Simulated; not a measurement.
# PdK2Cl6, PBE: a self-consistent calculation at fixed positions

Program: an electronic-structure code (development build), plane waves with its own PAW datasets. The cell is a known structure type with other elements put in, then strained and with its atoms displaced. It was generated, and needn't be a real material.

## Input

Lengths are in Å, energies in eV and positions fractional. Keys for the starting density, mixing and convergence are left out.

```yaml
crystal:
  lattice:
    - [-0.04205, 4.894464, 4.918258]
    - [4.842483, -0.121563, 4.997771]
    - [4.764361, 4.895855, -0.043441]
  atoms:
    - { symbol: Pd, position: [0.99813, 0.001239, 0.99788] }
    - { symbol: K, position: [0.252149, 0.248868, 0.246884] }
    - { symbol: K, position: [0.755892, 0.75126, 0.745793] }
    - { symbol: Cl, position: [0.75742, 0.236402, 0.238022] }
    - { symbol: Cl, position: [0.242036, 0.757032, 0.236277] }
    - { symbol: Cl, position: [0.235372, 0.757312, 0.767482] }
    - { symbol: Cl, position: [0.764815, 0.244694, 0.750562] }
    - { symbol: Cl, position: [0.243828, 0.245228, 0.746084] }
    - { symbol: Cl, position: [0.769408, 0.748613, 0.239425] }
kpoints:
  mp_grid: { grid: [3, 3, 3], shift: [0.5, 0.5, 0.0] }
magnetization:
  spin_polarized: false
scf:
  occupations: { method: fermi_dirac }
  lower_state_search: "off"
hamiltonian:
  pseudopotentials: { kind: paw }
  xc: pbe
basis:
  ecutwfc: 420
```

## Result

- Free energy: -16535.7412 eV per cell, -1837.3046 eV per atom (its zero depends on the PAW datasets)
- Energy extrapolated to zero smearing: -16535.7376 eV per cell
- Valence electrons: 78
- k-points at the start of the run: 14
- Spin: not polarised

Electrons near each atom are the smooth valence density's integral over a sphere (radii in Å: Pd 1.40, K 1.40, Cl 1.28). The spheres may overlap, only waves up to 11 Å⁻¹ are summed, and the values aren't ionic charges.

| Atom | Electrons |
|---|---|
| Pd 1 | 17.38 |
| K 2 | 7.79 |
| K 3 | 7.79 |
| Cl 4 | 6.22 |
| Cl 5 | 6.16 |
| Cl 6 | 6.22 |
| Cl 7 | 6.17 |
| Cl 8 | 6.14 |
| Cl 9 | 6.15 |

Long-wave Fourier components of the smooth valence density, as the integral over the cell of the density times exp(-iG·r), in electrons:

| h k l | d, Å | Re | Im |
|---|---|---|---|
| 0 1 0 | 5.786 | 17.1 | -0.11 |
| 1 0 0 | 5.666 | 18.3 | 0.13 |
| 0 0 1 | 5.663 | 17.4 | 0.23 |
| 1 1 1 | 5.600 | 18.0 | 0.32 |
| 1 1 0 | 4.979 | 12.0 | 0.83 |
| 1 0 1 | 4.954 | 12.0 | 0.29 |
| 0 1 1 | 4.823 | 11.9 | 0.83 |
| 0 1 -1 | 3.555 | 15.6 | 0.40 |
| 1 -1 0 | 3.499 | 15.6 | -0.42 |
| 1 2 1 | 3.476 | 15.6 | -0.58 |
| 2 1 1 | 3.469 | 15.6 | 0.66 |
| 1 0 -1 | 3.452 | 15.6 | -0.68 |
| 1 1 2 | 3.414 | 15.5 | 0.65 |
| 1 2 0 | 3.025 | 11.1 | -0.01 |

This state isn't known to be the ground state.
